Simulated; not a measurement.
# Pd8S8, r2SCAN: a self-consistent calculation at fixed positions

Program: an electronic-structure code (development build), plane waves with its own PAW datasets. The cell matches entry 1011155 of the Crystallography Open Database, at 1.005 times its volume per atom.

## Input

Lengths are in Å, energies in eV and positions fractional. Keys for the starting density, mixing and convergence are left out.

```yaml
crystal:
  lattice:
    - [6.44117656, 0.0, 0.0]
    - [0.0, 6.44117656, 0.0]
    - [0.0, 0.0, 6.6415242]
  atoms:
    - { symbol: Pd, position: [0.0, 0.0, 0.25] }
    - { symbol: Pd, position: [0.0, 0.0, 0.75] }
    - { symbol: Pd, position: [0.0, 0.5, 0.0] }
    - { symbol: Pd, position: [0.5, 0.0, 0.5] }
    - { symbol: Pd, position: [0.475, 0.25, 0.0] }
    - { symbol: Pd, position: [0.75, 0.475, 0.5] }
    - { symbol: Pd, position: [0.525, 0.75, 0.0] }
    - { symbol: Pd, position: [0.25, 0.525, 0.5] }
    - { symbol: S, position: [0.2, 0.32, 0.22] }
    - { symbol: S, position: [0.68, 0.2, 0.72] }
    - { symbol: S, position: [0.8, 0.68, 0.22] }
    - { symbol: S, position: [0.32, 0.8, 0.72] }
    - { symbol: S, position: [0.8, 0.68, 0.78] }
    - { symbol: S, position: [0.32, 0.8, 0.28] }
    - { symbol: S, position: [0.2, 0.32, 0.78] }
    - { symbol: S, position: [0.68, 0.2, 0.28] }
kpoints:
  mp_grid: { grid: [3, 3, 3], shift: [0.5, 0.5, 0.5] }
magnetization:
  spin_polarized: false
scf:
  occupations: { method: fermi_dirac, width: 0.0105 }
  lower_state_search: "off"
hamiltonian:
  pseudopotentials: { kind: paw }
  xc: r2scan
basis:
  ecutwfc: 500
```

## Result

- Free energy: -63139.1821 eV per cell, -3946.1989 eV per atom (its zero depends on the PAW datasets)
- Energy extrapolated to zero smearing: -63139.1821 eV per cell
- Valence electrons: 192
- k-points at the start of the run: 6
- Spin: not polarised

Electrons near each atom are the smooth valence density's integral over a sphere (radii in Å: Pd 1.40, S 1.32). The spheres may overlap, only waves up to 11 Å⁻¹ are summed, and the values aren't ionic charges.

| Atom | Electrons |
|---|---|
| Pd 1 | 17.27 |
| Pd 2 | 17.27 |
| Pd 3 | 17.75 |
| Pd 4 | 17.75 |
| Pd 5 | 17.55 |
| Pd 6 | 17.55 |
| Pd 7 | 17.55 |
| Pd 8 | 17.55 |
| S 9 | 5.59 |
| S 10 | 5.59 |
| S 11 | 5.59 |
| S 12 | 5.59 |
| S 13 | 5.59 |
| S 14 | 5.59 |
| S 15 | 5.59 |
| S 16 | 5.59 |

Long-wave Fourier components of the smooth valence density, as its integral over the cell times exp(-iG·r), in electrons:

| h k l | d, Å | Re | Im |
|---|---|---|---|
| 0 1 0 | 6.441 | -1.88 | 0.00 |
| 1 0 0 | 6.441 | -1.88 | 0.00 |
| 0 1 1 | 4.624 | -2.69 | 0.00 |
| 0 1 -1 | 4.624 | -2.69 | 0.00 |
| 1 0 1 | 4.624 | 2.69 | 0.00 |
| 1 0 -1 | 4.624 | 2.69 | 0.00 |
| 1 1 0 | 4.555 | -4.32 | 0.00 |
| 1 -1 0 | 4.555 | -4.32 | 0.00 |
| 1 1 1 | 3.756 | -12.8 | 0.00 |
| 1 1 -1 | 3.756 | -12.8 | 0.00 |
| 1 -1 1 | 3.756 | 12.8 | 0.00 |
| 1 -1 -1 | 3.756 | 12.8 | 0.00 |
| 0 0 2 | 3.321 | 27.9 | 0.00 |
| 0 2 0 | 3.221 | 31.3 | 0.00 |

This state isn't known to be the ground state.
